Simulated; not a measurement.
# CrSe, PBE +U with spin-orbit coupling: a self-consistent calculation at fixed positions

Program: an electronic-structure code (development build), plane waves with its own PAW datasets. The cell is a known structure type with other elements put in, at an estimated volume. It was generated, and needn't be a real material.

## Input

Lengths are in Å, energies in eV and positions fractional. Keys for the starting density, mixing and convergence are left out.

```yaml
crystal:
  lattice:
    - [0.0, 2.66658636, 2.66658636]
    - [2.66658636, 0.0, 2.66658636]
    - [2.66658636, 2.66658636, 0.0]
  atoms:
    - { symbol: Cr, position: [0.0, 0.0, 0.0] }
    - { symbol: Se, position: [0.5, 0.5, 0.5] }
kpoints:
  mp_grid: { grid: [6, 6, 6], shift: [0.0, 0.0, 0.0] }
magnetization:
  noncollinear: true
  spin_orbit: true
scf:
  occupations: { method: fermi_dirac, width: 0.0996 }
hamiltonian:
  pseudopotentials: { kind: paw_fr }
  xc: pbe
  hubbard:
    projectors: all-electron-ortho-atomic
    sites: [{ species: Cr, l: d, u_eff: 7.17 }]
basis:
  ecutwfc: 420
```

## Result

- Free energy: -8842.2725 eV per cell, -4421.1363 eV per atom (its zero depends on the PAW datasets)
- Energy extrapolated to zero smearing: -8842.2725 eV per cell
- Valence electrons: 30
- k-points at the start of the run: 16
- Spin: spinor wavefunctions, with every site's spin moment under 0.01 μB

Electrons near each atom are the smooth valence density's integral over a sphere (radii in Å: Cr 1.40, Se 1.40). The spheres may overlap, only waves up to 11 Å⁻¹ are summed, and the values aren't ionic charges.

| Atom | Electrons |
|---|---|
| Cr 1 | 12.92 |
| Se 2 | 15.27 |

Eigenvalues of the Hubbard occupation matrices (spin and orbital together):

- Cr 1 3d: 0.04 0.04 0.16 0.16 0.16 0.16 0.99 0.99 0.99 0.99

Long-wave Fourier components of the smooth valence density, as the integral over the cell of the density times exp(-iG·r), in electrons:

| h k l | d, Å | Re | Im |
|---|---|---|---|
| 0 0 1 | 3.079 | -1.67 | 0.00 |
| 0 1 0 | 3.079 | -1.67 | 0.00 |
| 1 0 0 | 3.079 | -1.67 | 0.00 |
| 1 1 1 | 3.079 | -1.67 | 0.00 |
| 0 1 1 | 2.667 | 18.6 | 0.00 |
| 1 0 1 | 2.667 | 18.6 | 0.00 |
| 1 1 0 | 2.667 | 18.6 | 0.00 |
| 1 2 1 | 1.886 | 13.6 | 0.00 |
| 2 1 1 | 1.886 | 13.6 | 0.00 |
| 0 1 -1 | 1.886 | 13.6 | 0.00 |
| 1 0 -1 | 1.886 | 13.6 | 0.00 |
| 1 1 2 | 1.886 | 13.6 | 0.00 |
| 1 -1 0 | 1.886 | 13.6 | 0.00 |
| 0 1 2 | 1.608 | -1.04 | 0.00 |

A later search on this cell and these settings reached a state 1480 meV per atom lower, so the state above isn't the ground state.
